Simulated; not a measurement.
# Se2O6Pb2, PBE: a self-consistent calculation at fixed positions

Program: an electronic-structure code (development build), plane waves with its own PAW datasets. The cell is a slab in vacuum. It was generated, and needn't be a real material.

## Input

Lengths are in Å, energies in eV and positions fractional. Keys for the starting density, mixing and convergence are left out.

```yaml
crystal:
  lattice:
    - [4.414233, 0.0, 0.0]
    - [1.819223, 6.316027, 0.0]
    - [0.0, 0.0, 13.910119]
  atoms:
    - { symbol: Se, position: [0.586425, 0.332651, 0.041901] }
    - { symbol: Se, position: [0.436695, 0.661078, 0.23591] }
    - { symbol: O, position: [0.317949, 0.824946, 0.151503] }
    - { symbol: O, position: [0.704008, 0.168892, 0.341509] }
    - { symbol: O, position: [0.713726, 0.173678, 0.125315] }
    - { symbol: O, position: [0.326224, 0.818383, 0.319308] }
    - { symbol: Pb, position: [0.141723, 0.205453, 0.237862] }
    - { symbol: Pb, position: [0.857153, 0.801193, 0.041033] }
    - { symbol: O, position: [0.822472, 0.621466, 0.238321] }
    - { symbol: O, position: [0.179361, 0.371727, 0.040934] }
kpoints:
  mp_grid: { grid: [4, 3, 1], shift: [0.0, 0.0, 0.0] }
magnetization:
  spin_polarized: false
scf:
  occupations: { method: fermi_dirac }
  lower_state_search: "off"
hamiltonian:
  pseudopotentials: { kind: paw }
  xc: pbe
basis:
  ecutwfc: 420
```

## Result

- Free energy: -38143.3293 eV per cell, -3814.3329 eV per atom (its zero depends on the PAW datasets)
- Energy extrapolated to zero smearing: -38143.1613 eV per cell
- Valence electrons: 96
- k-points at the start of the run: 7
- Spin: not polarised

Electrons near each atom are the smooth valence density's integral over a sphere (radii in Å: Se 1.40, O 0.95, Pb 1.40). The spheres may overlap, only waves up to 11 Å⁻¹ are summed, and the values aren't ionic charges.

| Atom | Electrons |
|---|---|
| Se 1 | 16.57 |
| Se 2 | 18.20 |
| O 3 | 5.88 |
| O 4 | 5.27 |
| O 5 | 5.90 |
| O 6 | 5.89 |
| Pb 7 | 11.73 |
| Pb 8 | 11.70 |
| O 9 | 5.75 |
| O 10 | 5.64 |

Long-wave Fourier components of the smooth valence density, as its integral over the cell times exp(-iG·r), in electrons:

| h k l | d, Å | Re | Im |
|---|---|---|---|
| 0 0 1 | 13.910 | 38.2 | -63.4 |
| 0 0 2 | 6.955 | -11.7 | -22.7 |
| 0 1 0 | 6.316 | -5.47 | -0.53 |
| 0 1 1 | 5.751 | -2.54 | -3.20 |
| 0 1 -1 | 5.751 | -11.5 | -6.91 |
| 0 1 2 | 4.676 | -3.05 | -8.13 |
| 0 1 -2 | 4.676 | -0.02 | -16.7 |
| 0 0 3 | 4.637 | 15.0 | 2.83 |
| 1 0 0 | 4.242 | -13.0 | 2.44 |
| 1 1 0 | 4.083 | 14.6 | -2.04 |
| 1 0 1 | 4.057 | -8.51 | 18.1 |
| 1 0 -1 | 4.057 | 2.34 | -1.54 |
| 1 1 1 | 3.918 | -11.6 | 1.89 |
| 1 1 -1 | 3.918 | 16.0 | 24.5 |

This state isn't known to be the ground state.
